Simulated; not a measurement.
# Cl2Ag5S4P, a composed functional: a self-consistent calculation at fixed positions

Program: an electronic-structure code (development build), plane waves with its own PAW datasets. The cell matches entry 1509917 of the Crystallography Open Database, at 0.974 times its volume per atom.

## Input

Lengths are in Å, energies in eV and positions fractional. Keys for the starting density, mixing and convergence are left out.

```yaml
crystal:
  lattice:
    - [-7.344627, 0.0, 0.0]
    - [0.0, 0.0, 6.203627]
    - [0.0, 5.523092, 3.101814]
  atoms:
    - { symbol: Cl, position: [0.5, 0.29, 0.6536] }
    - { symbol: Cl, position: [0.5, 0.9436, 0.3464] }
    - { symbol: Ag, position: [0.7792, 0.68167, 0.38202] }
    - { symbol: Ag, position: [0.2208, 0.06369, 0.61798] }
    - { symbol: Ag, position: [0.2208, 0.68167, 0.38202] }
    - { symbol: Ag, position: [0.7792, 0.06369, 0.61798] }
    - { symbol: S, position: [0.0, 0.11184, 0.29612] }
    - { symbol: S, position: [0.0, 0.40796, 0.70388] }
    - { symbol: Ag, position: [0.5, 0.40207, 0.0] }
    - { symbol: S, position: [0.7723, 0.6499, 0.0] }
    - { symbol: S, position: [0.2277, 0.6499, 0.0] }
    - { symbol: P, position: [0.0, 0.4602, 0.0] }
kpoints:
  mp_grid: { grid: [3, 4, 3], shift: [0.5, 0.0, 0.0] }
magnetization:
  spin_polarized: false
scf:
  occupations: { method: fermi_dirac }
  lower_state_search: "off"
hamiltonian:
  pseudopotentials: { kind: paw }
  xc: { exchange: pbe, correlation: lyp }
basis:
  ecutwfc: 420
```

## Result

- Free energy: -44471.6839 eV per cell, -3705.9737 eV per atom (its zero depends on the PAW datasets)
- Energy extrapolated to zero smearing: -44471.6838 eV per cell
- Valence electrons: 138
- k-points at the start of the run: 14
- Spin: not polarised

Electrons near each atom are the smooth valence density's integral over a sphere (radii in Å: Cl 1.28, Ag 1.40, S 1.32, P 1.39). The spheres may overlap, only waves up to 11 Å⁻¹ are summed, and the values aren't ionic charges.

| Atom | Electrons |
|---|---|
| Cl 1 | 6.25 |
| Cl 2 | 6.25 |
| Ag 3 | 18.01 |
| Ag 4 | 18.01 |
| Ag 5 | 18.01 |
| Ag 6 | 18.01 |
| S 7 | 5.53 |
| S 8 | 5.53 |
| Ag 9 | 18.01 |
| S 10 | 5.55 |
| S 11 | 5.55 |
| P 12 | 5.57 |

Long-wave Fourier components of the smooth valence density, as its integral over the cell times exp(-iG·r), in electrons:

| h k l | d, Å | Re | Im |
|---|---|---|---|
| 1 0 0 | 7.345 | -1.27 | 0.00 |
| 0 0 1 | 5.523 | -28.7 | 0.00 |
| 0 1 0 | 5.409 | -2.07 | 5.17 |
| 0 1 1 | 5.409 | -2.07 | 5.17 |
| 1 0 1 | 4.414 | -16.2 | 0.00 |
| 1 0 -1 | 4.414 | -16.2 | 0.00 |
| 1 1 0 | 4.355 | 8.20 | 10.4 |
| 1 -1 0 | 4.355 | 8.20 | -10.4 |
| 1 1 1 | 4.355 | 8.20 | 10.4 |
| 1 -1 -1 | 4.355 | 8.20 | -10.4 |
| 2 0 0 | 3.672 | -27.6 | 0.00 |
| 0 1 2 | 3.166 | -53.8 | -26.8 |
| 0 1 -1 | 3.166 | -53.8 | -26.8 |
| 0 2 1 | 3.102 | -2.00 | 52.9 |

This state isn't known to be the ground state.
